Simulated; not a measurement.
# GaO2Cu, PBE +U: a self-consistent calculation at fixed positions

Program: an electronic-structure code (development build), plane waves with its own PAW datasets. The cell is strained, with displaced atoms. It was generated, and needn't be a real material.

## Input

Lengths are in Å, energies in eV and positions fractional. Keys for the starting density, mixing and convergence are left out.

```yaml
crystal:
  lattice:
    - [0.785996, -1.341277, -2.628823]
    - [0.017557, 1.588994, -2.64963]
    - [5.219165, 1.351348, 2.594493]
  atoms:
    - { symbol: Ga, position: [0.49428, 0.524075, 0.507867] }
    - { symbol: O, position: [0.113867, 0.077147, 0.327348] }
    - { symbol: O, position: [0.904334, 0.848464, 0.68232] }
    - { symbol: Cu, position: [0.995516, 0.998396, 0.996399] }
kpoints:
  mp_grid: { grid: [7, 7, 3], shift: [0.0, 0.5, 0.0] }
magnetization:
  spin_polarized: false
scf:
  occupations: { method: fermi_dirac, width: 0.0255 }
hamiltonian:
  pseudopotentials: { kind: paw }
  xc: pbe
  hubbard:
    projectors: all-electron-ortho-atomic
    sites:
      - { species: Cu, l: d, u_eff: 1.25 }
      - { species: O, l: p, u_eff: 4.22 }
basis:
  ecutwfc: 420
```

## Result

- Free energy: -11539.7064 eV per cell, -2884.9266 eV per atom (its zero depends on the PAW datasets)
- Energy extrapolated to zero smearing: -11539.7064 eV per cell
- Valence electrons: 44
- k-points at the start of the run: 74
- Spin: not polarised

Electrons near each atom are the smooth valence density's integral over a sphere (radii in Å: Ga 1.40, O 0.95, Cu 1.40). The spheres may overlap, only waves up to 11 Å⁻¹ are summed, and the values aren't ionic charges.

| Atom | Electrons |
|---|---|
| Ga 1 | 12.62 |
| O 2 | 5.78 |
| O 3 | 5.83 |
| Cu 4 | 18.92 |

Eigenvalues of the Hubbard occupation matrices (for one spin):

- O 2 2p: 0.84 0.85 0.86
- O 3 2p: 0.84 0.85 0.87
- Cu 4 3d: 0.86 0.99 0.99 1.00 1.00

Long-wave Fourier components of the smooth valence density, as the integral over the cell of the density times exp(-iG·r), in electrons:

| h k l | d, Å | Re | Im |
|---|---|---|---|
| 0 0 1 | 5.732 | 1.17 | 1.09 |
| 0 0 2 | 2.866 | 17.6 | 0.12 |
| 1 1 -1 | 2.636 | 11.7 | 2.12 |
| 0 1 0 | 2.621 | 11.4 | 2.84 |
| 1 0 0 | 2.593 | 11.7 | -0.28 |
| 1 1 0 | 2.560 | 23.1 | -0.14 |
| 0 1 -1 | 2.530 | 23.4 | -0.45 |
| 1 0 -1 | 2.501 | 22.9 | 0.71 |
| 0 1 1 | 2.260 | 13.5 | -2.45 |
| 1 1 -2 | 2.258 | 13.9 | -1.73 |
| 1 0 1 | 2.245 | 13.7 | 1.09 |
| 1 1 1 | 2.122 | -1.60 | 1.01 |
| 0 1 -2 | 2.095 | -1.51 | -1.89 |
| 1 0 -2 | 2.077 | -1.59 | -1.20 |

This state isn't known to be the ground state.
